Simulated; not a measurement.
# Co, a composed functional: a self-consistent calculation at fixed positions

Program: an electronic-structure code (development build), plane waves with its own PAW datasets. The cell is a known structure type with other elements put in, at an estimated volume. It was generated, and needn't be a real material.

## Input

Lengths are in Å, energies in eV and positions fractional. Keys for the starting density, mixing and convergence are left out.

```yaml
crystal:
  lattice:
    - [0.0, 1.765221, 1.765221]
    - [1.765221, 0.0, 1.765221]
    - [1.765221, 1.765221, 0.0]
  atoms:
    - { symbol: Co, position: [0.0, 0.0, 0.0] }
kpoints:
  mp_grid: { grid: [9, 9, 9], shift: [0.0, 0.0, 0.0] }
magnetization:
  spin_polarized: false
scf:
  occupations: { method: fermi_dirac }
  lower_state_search: "off"
hamiltonian:
  pseudopotentials: { kind: paw }
  xc: { exchange: r2scan, correlation: pbesol }
basis:
  ecutwfc: 500
```

## Result

- Free energy: -5135.1933 eV per cell, -5135.1933 eV per atom (its zero depends on the PAW datasets)
- Energy extrapolated to zero smearing: -5135.1535 eV per cell
- Valence electrons: 17
- k-points at the start of the run: 35
- Spin: not polarised

Electrons near each atom are the smooth valence density's integral over a sphere (radii in Å: Co 1.39). The spheres may overlap, only waves up to 11 Å⁻¹ are summed, and the values aren't ionic charges.

| Atom | Electrons |
|---|---|
| Co 1 | 17.04 |

Long-wave Fourier components of the smooth valence density, as its integral over the cell times exp(-iG·r), in electrons:

| h k l | d, Å | Re | Im |
|---|---|---|---|
| 0 1 0 | 2.038 | 9.69 | 0.00 |
| 1 0 0 | 2.038 | 9.69 | 0.00 |
| 0 0 1 | 2.038 | 9.69 | 0.00 |
| 1 1 1 | 2.038 | 9.69 | 0.00 |
| 1 1 0 | 1.765 | 8.50 | 0.00 |
| 0 1 1 | 1.765 | 8.50 | 0.00 |
| 1 0 1 | 1.765 | 8.50 | 0.00 |
| 1 -1 0 | 1.248 | 5.44 | 0.00 |
| 0 1 -1 | 1.248 | 5.44 | 0.00 |
| 1 0 -1 | 1.248 | 5.44 | 0.00 |
| 1 2 1 | 1.248 | 5.44 | 0.00 |
| 2 1 1 | 1.248 | 5.44 | 0.00 |
| 1 1 2 | 1.248 | 5.44 | 0.00 |
| 1 2 0 | 1.065 | 4.02 | 0.00 |

This state isn't known to be the ground state.
